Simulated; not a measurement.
# Be8B2, r2SCAN: a self-consistent calculation at fixed positions

Program: an electronic-structure code (development build), plane waves with its own PAW datasets. The cell is strained, with displaced atoms. It was generated, and needn't be a real material.

## Input

Lengths are in Å, energies in eV and positions fractional. Keys for the starting density, mixing and convergence are left out.

```yaml
crystal:
  lattice:
    - [3.386245, 0.00162, 0.002889]
    - [0.00162, 3.387077, -0.001357]
    - [0.006045, -0.002839, 7.083117]
  atoms:
    - { symbol: Be, position: [0.027286, 0.933099, 0.997581] }
    - { symbol: Be, position: [0.519278, 0.483105, 0.00357] }
    - { symbol: Be, position: [0.070324, 0.505682, 0.45362] }
    - { symbol: Be, position: [0.527285, 0.99326, 0.525218] }
    - { symbol: B, position: [0.015745, 0.49097, 0.196702] }
    - { symbol: B, position: [0.508504, 0.065624, 0.818468] }
    - { symbol: Be, position: [0.020689, 0.008355, 0.30553] }
    - { symbol: Be, position: [0.453218, 0.527569, 0.309859] }
    - { symbol: Be, position: [0.513228, 0.474972, 0.693626] }
    - { symbol: Be, position: [0.017454, 0.969978, 0.689763] }
kpoints:
  mp_grid: { grid: [5, 5, 3], shift: [0.5, 0.5, 0.5] }
magnetization:
  spin_polarized: false
scf:
  occupations: { method: fermi_dirac }
  lower_state_search: "off"
hamiltonian:
  pseudopotentials: { kind: paw }
  xc: r2scan
basis:
  ecutwfc: 500
```

## Result

- Free energy: -1057.4294 eV per cell, -105.7429 eV per atom (its zero depends on the PAW datasets)
- Energy extrapolated to zero smearing: -1057.4047 eV per cell
- Valence electrons: 22
- k-points at the start of the run: 38
- Spin: not polarised

Electrons near each atom are the smooth valence density's integral over a sphere (radii in Å: Be 1.31, B 1.15). The spheres may overlap, only waves up to 11 Å⁻¹ are summed, and the values aren't ionic charges.

| Atom | Electrons |
|---|---|
| Be 1 | 2.12 |
| Be 2 | 2.20 |
| Be 3 | 2.87 |
| Be 4 | 2.53 |
| B 5 | 3.32 |
| B 6 | 3.21 |
| Be 7 | 2.74 |
| Be 8 | 2.90 |
| Be 9 | 2.67 |
| Be 10 | 2.50 |

Long-wave Fourier components of the smooth valence density, as its integral over the cell times exp(-iG·r), in electrons:

| h k l | d, Å | Re | Im |
|---|---|---|---|
| 0 0 1 | 7.083 | -0.31 | -0.34 |
| 0 0 2 | 3.542 | -1.97 | 0.51 |
| 0 1 0 | 3.387 | -0.26 | -0.42 |
| 1 0 0 | 3.386 | -0.06 | -0.79 |
| 1 0 1 | 3.057 | -0.71 | -2.89 |
| 0 1 -1 | 3.057 | -0.57 | -3.28 |
| 0 1 1 | 3.055 | 0.62 | 2.83 |
| 1 0 -1 | 3.053 | 0.52 | 3.43 |
| 1 0 2 | 2.450 | -0.08 | -0.99 |
| 0 1 -2 | 2.449 | -0.06 | -0.50 |
| 0 1 2 | 2.447 | 0.51 | 1.45 |
| 1 0 -2 | 2.445 | -0.39 | 1.18 |
| 1 1 0 | 2.396 | -0.68 | 0.90 |
| 1 -1 0 | 2.394 | -0.84 | -0.25 |

This state isn't known to be the ground state.
